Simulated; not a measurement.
# Te4Cl4Cd6, r2SCAN: a self-consistent calculation at fixed positions

Program: an electronic-structure code (development build), plane waves with its own PAW datasets. The cell is a known structure type with other elements put in, then strained and with its atoms displaced. It was generated, and needn't be a real material.

## Input

Lengths are in Å, energies in eV and positions fractional. Keys for the starting density, mixing and convergence are left out.

```yaml
crystal:
  lattice:
    - [-4.555766, 4.667414, 4.563458]
    - [4.664228, -4.626425, 4.630931]
    - [4.507879, 4.578539, -4.522469]
  atoms:
    - { symbol: Te, position: [0.541568, 0.545277, 0.53359] }
    - { symbol: Te, position: [0.494612, 0.006999, 0.952985] }
    - { symbol: Te, position: [0.954349, 0.499616, 0.010063] }
    - { symbol: Te, position: [0.004009, 0.956625, 0.49951] }
    - { symbol: Cl, position: [0.047559, 0.038734, 0.044355] }
    - { symbol: Cl, position: [0.490951, 0.984768, 0.449576] }
    - { symbol: Cl, position: [0.46038, 0.503253, 0.993897] }
    - { symbol: Cl, position: [0.994665, 0.463365, 0.501207] }
    - { symbol: Cd, position: [0.244208, 0.545553, 0.292763] }
    - { symbol: Cd, position: [0.74207, 0.941029, 0.185552] }
    - { symbol: Cd, position: [0.284001, 0.233291, 0.544175] }
    - { symbol: Cd, position: [0.194227, 0.734973, 0.937663] }
    - { symbol: Cd, position: [0.548336, 0.308296, 0.243427] }
    - { symbol: Cd, position: [0.94842, 0.186201, 0.751176] }
kpoints:
  mp_grid: { grid: [3, 3, 3], shift: [0.5, 0.5, 0.0] }
magnetization:
  spin_polarized: false
scf:
  occupations: { method: fermi_dirac }
  lower_state_search: "off"
hamiltonian:
  pseudopotentials: { kind: paw }
  xc: r2scan
basis:
  ecutwfc: 500
```

## Result

- Free energy: -81931.3789 eV per cell, -5852.2413 eV per atom (its zero depends on the PAW datasets)
- Energy extrapolated to zero smearing: -81931.3789 eV per cell
- Valence electrons: 212
- k-points at the start of the run: 14
- Spin: not polarised

Electrons near each atom are the smooth valence density's integral over a sphere (radii in Å: Te 1.40, Cl 1.28, Cd 1.40). The spheres may overlap, only waves up to 11 Å⁻¹ are summed, and the values aren't ionic charges.

| Atom | Electrons |
|---|---|
| Te 1 | 14.36 |
| Te 2 | 14.36 |
| Te 3 | 14.36 |
| Te 4 | 14.44 |
| Cl 5 | 6.20 |
| Cl 6 | 6.19 |
| Cl 7 | 6.20 |
| Cl 8 | 6.19 |
| Cd 9 | 18.88 |
| Cd 10 | 18.74 |
| Cd 11 | 18.84 |
| Cd 12 | 18.78 |
| Cd 13 | 18.88 |
| Cd 14 | 18.78 |

Long-wave Fourier components of the smooth valence density, as its integral over the cell times exp(-iG·r), in electrons:

| h k l | d, Å | Re | Im |
|---|---|---|---|
| 0 1 0 | 6.570 | 0.27 | -16.9 |
| 1 0 0 | 6.548 | 1.82 | -20.2 |
| 1 -1 0 | 6.545 | 1.98 | 17.9 |
| 0 1 -1 | 6.489 | -1.44 | 12.7 |
| 0 0 1 | 6.476 | 2.22 | -19.4 |
| 1 0 -1 | 6.416 | -2.23 | -17.4 |
| 1 -1 1 | 4.623 | -54.4 | 0.17 |
| 1 1 -1 | 4.596 | -51.8 | 3.54 |
| 1 -1 -1 | 4.585 | -53.3 | 2.64 |
| 1 1 0 | 3.790 | 13.6 | 28.2 |
| 1 -2 0 | 3.788 | 20.7 | 32.2 |
| 1 -2 1 | 3.783 | -14.8 | -29.4 |
| 0 2 -1 | 3.780 | -21.7 | 30.8 |
| 1 0 1 | 3.779 | 13.7 | 33.5 |

This state isn't known to be the ground state.
